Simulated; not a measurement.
# Cs2InAgCl6, PBE: a self-consistent calculation at fixed positions

Program: an electronic-structure code (development build), plane waves with its own PAW datasets. The cell matches entry 1546186 of the Crystallography Open Database, at 1.035 times its volume per atom.

## Input

Lengths are in Å, energies in eV and positions fractional. Keys for the starting density, mixing and convergence are left out.

```yaml
crystal:
  lattice:
    - [0.0, 5.295491, 5.295491]
    - [5.295491, 0.0, 5.295491]
    - [5.295491, 5.295491, 0.0]
  atoms:
    - { symbol: Cs, position: [0.25, 0.25, 0.25] }
    - { symbol: Cs, position: [0.75, 0.75, 0.75] }
    - { symbol: In, position: [0.0, 0.0, 0.0] }
    - { symbol: Ag, position: [0.5, 0.5, 0.5] }
    - { symbol: Cl, position: [0.76021, 0.23979, 0.23979] }
    - { symbol: Cl, position: [0.23979, 0.76021, 0.23979] }
    - { symbol: Cl, position: [0.23979, 0.76021, 0.76021] }
    - { symbol: Cl, position: [0.76021, 0.23979, 0.76021] }
    - { symbol: Cl, position: [0.23979, 0.23979, 0.76021] }
    - { symbol: Cl, position: [0.76021, 0.76021, 0.23979] }
kpoints:
  mp_grid: { grid: [3, 3, 3], shift: [0.0, 0.0, 0.0] }
magnetization:
  spin_polarized: false
scf:
  occupations: { method: fermi_dirac }
  lower_state_search: "off"
hamiltonian:
  pseudopotentials: { kind: paw }
  xc: pbe
basis:
  ecutwfc: 420
```

## Result

- Free energy: -31020.8295 eV per cell, -3102.0830 eV per atom (its zero depends on the PAW datasets)
- Energy extrapolated to zero smearing: -31020.8290 eV per cell
- Valence electrons: 92
- k-points at the start of the run: 4
- Spin: not polarised

Electrons near each atom are the smooth valence density's integral over a sphere (radii in Å: Cs 1.40, In 1.40, Ag 1.40, Cl 1.28). The spheres may overlap, only waves up to 11 Å⁻¹ are summed, and the values aren't ionic charges.

| Atom | Electrons |
|---|---|
| Cs 1 | 6.68 |
| Cs 2 | 6.68 |
| In 3 | 11.36 |
| Ag 4 | 17.82 |
| Cl 5 | 6.22 |
| Cl 6 | 6.22 |
| Cl 7 | 6.22 |
| Cl 8 | 6.22 |
| Cl 9 | 6.22 |
| Cl 10 | 6.22 |

Long-wave Fourier components of the smooth valence density, as its integral over the cell times exp(-iG·r), in electrons:

| h k l | d, Å | Re | Im |
|---|---|---|---|
| 0 0 1 | 6.115 | -3.69 | 0.00 |
| 0 1 0 | 6.115 | -3.69 | 0.00 |
| 1 0 0 | 6.115 | -3.69 | 0.00 |
| 1 1 1 | 6.115 | -3.69 | 0.00 |
| 0 1 1 | 5.295 | 26.1 | 0.00 |
| 1 0 1 | 5.295 | 26.1 | 0.00 |
| 1 1 0 | 5.295 | 26.1 | 0.00 |
| 0 1 -1 | 3.744 | 22.7 | 0.00 |
| 1 0 -1 | 3.744 | 22.7 | 0.00 |
| 1 1 2 | 3.744 | 22.7 | 0.00 |
| 1 -1 0 | 3.744 | 22.7 | 0.00 |
| 1 2 1 | 3.744 | 22.7 | 0.00 |
| 2 1 1 | 3.744 | 22.7 | 0.00 |
| 0 1 2 | 3.193 | -5.84 | 0.00 |

This state isn't known to be the ground state.
